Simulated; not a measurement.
# Mg2S2O8, PBE: a self-consistent calculation at fixed positions

Program: an electronic-structure code (development build), plane waves with its own PAW datasets. The cell is a slab in vacuum. It was generated, and needn't be a real material.

## Input

Lengths are in Å, energies in eV and positions fractional. Keys for the starting density, mixing and convergence are left out.

```yaml
crystal:
  lattice:
    - [4.788617, 0.0, 0.0]
    - [-1.900728, -4.395275, 0.0]
    - [0.0, 0.0, 22.55537843]
  atoms:
    - { symbol: Mg, position: [0.008445, 0.040892, 0.59747073] }
    - { symbol: Mg, position: [0.999921, 0.014167, 0.45771362] }
    - { symbol: S, position: [0.639468, 0.365171, 0.53009477] }
    - { symbol: S, position: [0.348797, 0.635288, 0.38188299] }
    - { symbol: O, position: [0.756524, 0.290021, 0.5858585] }
    - { symbol: O, position: [0.259775, 0.744098, 0.43482577] }
    - { symbol: O, position: [0.256481, 0.772753, 0.62314975] }
    - { symbol: O, position: [0.752243, 0.250765, 0.47305907] }
    - { symbol: O, position: [0.760572, 0.673029, 0.53072926] }
    - { symbol: O, position: [0.226212, 0.308192, 0.38122243] }
    - { symbol: O, position: [0.708999, 0.790543, 0.37685025] }
    - { symbol: O, position: [0.3147, 0.188725, 0.5290842] }
kpoints:
  mp_grid: { grid: [4, 4, 1], shift: [0.0, 0.0, 0.0] }
magnetization:
  spin_polarized: false
scf:
  occupations: { method: fermi_dirac }
  lower_state_search: "off"
hamiltonian:
  pseudopotentials: { kind: paw }
  xc: pbe
efield:
  axis: 3
  dipole_correction: true
basis:
  ecutwfc: 420
```

## Result

- Free energy: -10186.1019 eV per cell, -848.8418 eV per atom (its zero depends on the PAW datasets)
- Energy extrapolated to zero smearing: -10185.9411 eV per cell
- Valence electrons: 80
- k-points at the start of the run: 10
- Spin: not polarised

Electrons near each atom are the smooth valence density's integral over a sphere (radii in Å: Mg 1.40, S 1.32, O 0.95). The spheres may overlap, only waves up to 11 Å⁻¹ are summed, and the values aren't ionic charges.

| Atom | Electrons |
|---|---|
| Mg 1 | 9.07 |
| Mg 2 | 9.19 |
| S 3 | 10.60 |
| S 4 | 8.73 |
| O 5 | 5.96 |
| O 6 | 5.98 |
| O 7 | 5.33 |
| O 8 | 5.86 |
| O 9 | 6.16 |
| O 10 | 5.94 |
| O 11 | 5.72 |
| O 12 | 6.05 |

Long-wave Fourier components of the smooth valence density, as its integral over the cell times exp(-iG·r), in electrons:

| h k l | d, Å | Re | Im |
|---|---|---|---|
| 0 0 1 | 22.555 | -68.9 | -1.94 |
| 0 0 2 | 11.278 | 41.1 | 1.96 |
| 0 0 3 | 7.519 | -10.0 | 0.14 |
| 0 0 4 | 5.639 | -11.3 | -2.57 |
| 0 0 5 | 4.511 | 17.0 | 2.97 |
| 0 1 0 | 4.395 | 9.16 | -2.55 |
| 1 0 0 | 4.395 | 9.01 | -0.33 |
| 0 1 1 | 4.314 | -4.69 | 7.74 |
| 0 1 -1 | 4.314 | -11.9 | 0.54 |
| 1 0 1 | 4.314 | -10.6 | 2.04 |
| 1 0 -1 | 4.314 | -5.73 | -5.07 |
| 0 1 2 | 4.095 | -0.60 | -12.2 |
| 0 1 -2 | 4.095 | 12.3 | -2.99 |
| 1 0 2 | 4.095 | 10.7 | 1.17 |

This state isn't known to be the ground state.
